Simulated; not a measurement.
# Fe2F6, r2SCAN +U with spin-orbit coupling: a self-consistent calculation at fixed positions

Program: an electronic-structure code (development build), plane waves with its own PAW datasets. The cell is a known structure type with other elements put in, at an estimated volume. It was generated, and needn't be a real material.

## Input

Lengths are in Å, energies in eV and positions fractional. Keys for the starting density, mixing and convergence are left out.

```yaml
crystal:
  lattice:
    - [3.733339, 3.733339, 0.0]
    - [3.733339, -3.733339, 0.0]
    - [0.0, 0.0, 3.733339]
  atoms:
    - { symbol: Fe, position: [0.0, 0.0, 0.0], spin: 4, spin_axis: [0.0, 0.0, 1.0] }
    - { symbol: Fe, position: [0.5, 0.5, 0.0], spin: -4, spin_axis: [0.0, 0.0, 1.0] }
    - { symbol: F, position: [0.25, 0.25, 0.0] }
    - { symbol: F, position: [0.75, 0.75, 0.0] }
    - { symbol: F, position: [0.25, 0.75, 0.0] }
    - { symbol: F, position: [0.75, 0.25, 0.0] }
    - { symbol: F, position: [0.0, 0.0, 0.5] }
    - { symbol: F, position: [0.5, 0.5, 0.5] }
kpoints:
  mp_grid: { grid: [4, 4, 5], shift: [0.5, 0.5, 0.0] }
magnetization:
  noncollinear: true
  spin_orbit: true
scf:
  occupations: { method: fermi_dirac, width: 0.0719 }
hamiltonian:
  pseudopotentials: { kind: paw_fr }
  xc: r2scan
  hubbard:
    projectors: all-electron-ortho-atomic
    sites: [{ species: Fe, l: d, u_eff: 6.24 }]
basis:
  ecutwfc: 500
```

## Result

- Free energy: -13826.9120 eV per cell, -1728.3640 eV per atom (its zero depends on the PAW datasets)
- Energy extrapolated to zero smearing: -13826.9120 eV per cell
- Valence electrons: 74
- k-points at the start of the run: 9
- Spin: spinor wavefunctions
- Total spin moment of the cell: about (0.0, 0.0, 0.0) μB

Electrons near each atom are the smooth valence density's integral over a sphere (radii in Å: Fe 1.40, F 0.96). The spheres may overlap, only waves up to 11 Å⁻¹ are summed, and the values aren't ionic charges. The spin moments are the program's own, under a smooth weight round each atom that overlaps its neighbours', so an atom can show some of a neighbour's spin and they needn't add up to the total.

| Atom | Electrons | Spin moment (x, y, z), μB |
|---|---|---|
| Fe 1 | 16.53 | 0.00, 0.00, 4.30 |
| Fe 2 | 16.53 | 0.00, 0.00, -4.30 |
| F 3 | 6.85 | 0.00, 0.00, 0.00 |
| F 4 | 6.85 | 0.00, 0.00, 0.00 |
| F 5 | 6.85 | 0.00, 0.00, 0.00 |
| F 6 | 6.85 | 0.00, 0.00, 0.00 |
| F 7 | 6.85 | 0.00, 0.00, 0.65 |
| F 8 | 6.85 | 0.00, 0.00, -0.65 |

Eigenvalues of the Hubbard occupation matrices (spin and orbital together):

- Fe 1 3d: 0.06 0.06 0.06 0.16 0.18 0.99 0.99 0.99 0.99 0.99
- Fe 2 3d: 0.06 0.06 0.06 0.16 0.18 0.99 0.99 0.99 0.99 0.99

Long-wave Fourier components of the smooth valence density, as its integral over the cell times exp(-iG·r), in electrons:

| h k l | d, Å | Re | Im |
|---|---|---|---|
| 0 0 1 | 3.733 | 36.3 | 0.00 |
| 1 1 0 | 3.733 | 36.3 | 0.00 |
| 1 -1 0 | 3.733 | 36.3 | 0.00 |
| 0 2 0 | 2.640 | 10.2 | 0.00 |
| 1 1 1 | 2.640 | 10.2 | 0.00 |
| 1 1 -1 | 2.640 | 10.2 | 0.00 |
| 1 -1 1 | 2.640 | 10.2 | 0.00 |
| 1 -1 -1 | 2.640 | 10.2 | 0.00 |
| 2 0 0 | 2.640 | 10.2 | 0.00 |
| 0 2 1 | 2.155 | -8.31 | 0.00 |
| 0 2 -1 | 2.155 | -8.31 | 0.00 |
| 2 0 1 | 2.155 | -8.31 | 0.00 |
| 2 0 -1 | 2.155 | -8.31 | 0.00 |
| 0 0 2 | 1.867 | 38.0 | 0.00 |

This state isn't known to be the ground state.
